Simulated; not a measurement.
# BaMg2Li2Si2, LDA: a self-consistent calculation at fixed positions

Program: an electronic-structure code (development build), plane waves with its own PAW datasets. The cell is strained, with displaced atoms. It was generated, and needn't be a real material.

## Input

Lengths are in Å, energies in eV and positions fractional. Keys for the starting density, mixing and convergence are left out.

```yaml
crystal:
  lattice:
    - [2.360703, 4.008692, 0.0063]
    - [-2.234098, 3.935596, -0.029295]
    - [-2.208781, 1.262314, 8.746259]
  atoms:
    - { symbol: Ba, position: [0.027251, 0.984057, 0.002562] }
    - { symbol: Mg, position: [0.874127, 0.212939, 0.627935] }
    - { symbol: Mg, position: [0.19704, 0.670113, 0.407319] }
    - { symbol: Li, position: [0.458742, 0.070892, 0.303894] }
    - { symbol: Li, position: [0.569231, 0.848457, 0.709027] }
    - { symbol: Si, position: [0.702119, 0.514119, 0.244064] }
    - { symbol: Si, position: [0.234565, 0.581524, 0.697281] }
kpoints:
  mp_grid: { grid: [5, 5, 2], shift: [0.0, 0.5, 0.5] }
magnetization:
  spin_polarized: false
scf:
  occupations: { method: fermi_dirac }
  lower_state_search: "off"
hamiltonian:
  pseudopotentials: { kind: paw }
  xc: lda
basis:
  ecutwfc: 420
```

## Result

- Free energy: -11204.7026 eV per cell, -1600.6718 eV per atom (its zero depends on the PAW datasets)
- Energy extrapolated to zero smearing: -11204.6829 eV per cell
- Valence electrons: 44
- k-points at the start of the run: 25
- Spin: not polarised

Electrons near each atom are the smooth valence density's integral over a sphere (radii in Å: Ba 1.40, Mg 1.40, Li 1.40, Si 1.40). The spheres may overlap, only waves up to 11 Å⁻¹ are summed, and the values aren't ionic charges.

| Atom | Electrons |
|---|---|
| Ba 1 | 7.37 |
| Mg 2 | 9.06 |
| Mg 3 | 8.99 |
| Li 4 | 2.83 |
| Li 5 | 2.84 |
| Si 6 | 3.14 |
| Si 7 | 3.31 |

Long-wave Fourier components of the smooth valence density, as its integral over the cell times exp(-iG·r), in electrons:

| h k l | d, Å | Re | Im |
|---|---|---|---|
| 0 0 1 | 8.767 | -8.49 | 1.28 |
| 0 0 2 | 4.383 | 0.60 | -2.21 |
| 1 0 0 | 3.992 | 8.83 | -2.50 |
| 1 1 0 | 3.930 | 14.5 | 0.60 |
| 0 1 1 | 3.870 | 12.5 | 2.56 |
| 1 0 -1 | 3.843 | 5.71 | -1.20 |
| 1 1 1 | 3.795 | 0.72 | -0.49 |
| 0 1 0 | 3.775 | 2.46 | 1.73 |
| 1 0 1 | 3.453 | -6.48 | 5.20 |
| 1 1 -1 | 3.408 | -7.81 | -4.88 |
| 0 1 2 | 3.344 | -8.70 | -1.89 |
| 1 0 -2 | 3.184 | -3.70 | -0.64 |
| 0 1 -1 | 3.169 | -0.85 | -3.12 |
| 1 1 2 | 3.160 | -1.11 | 0.31 |

This state isn't known to be the ground state.
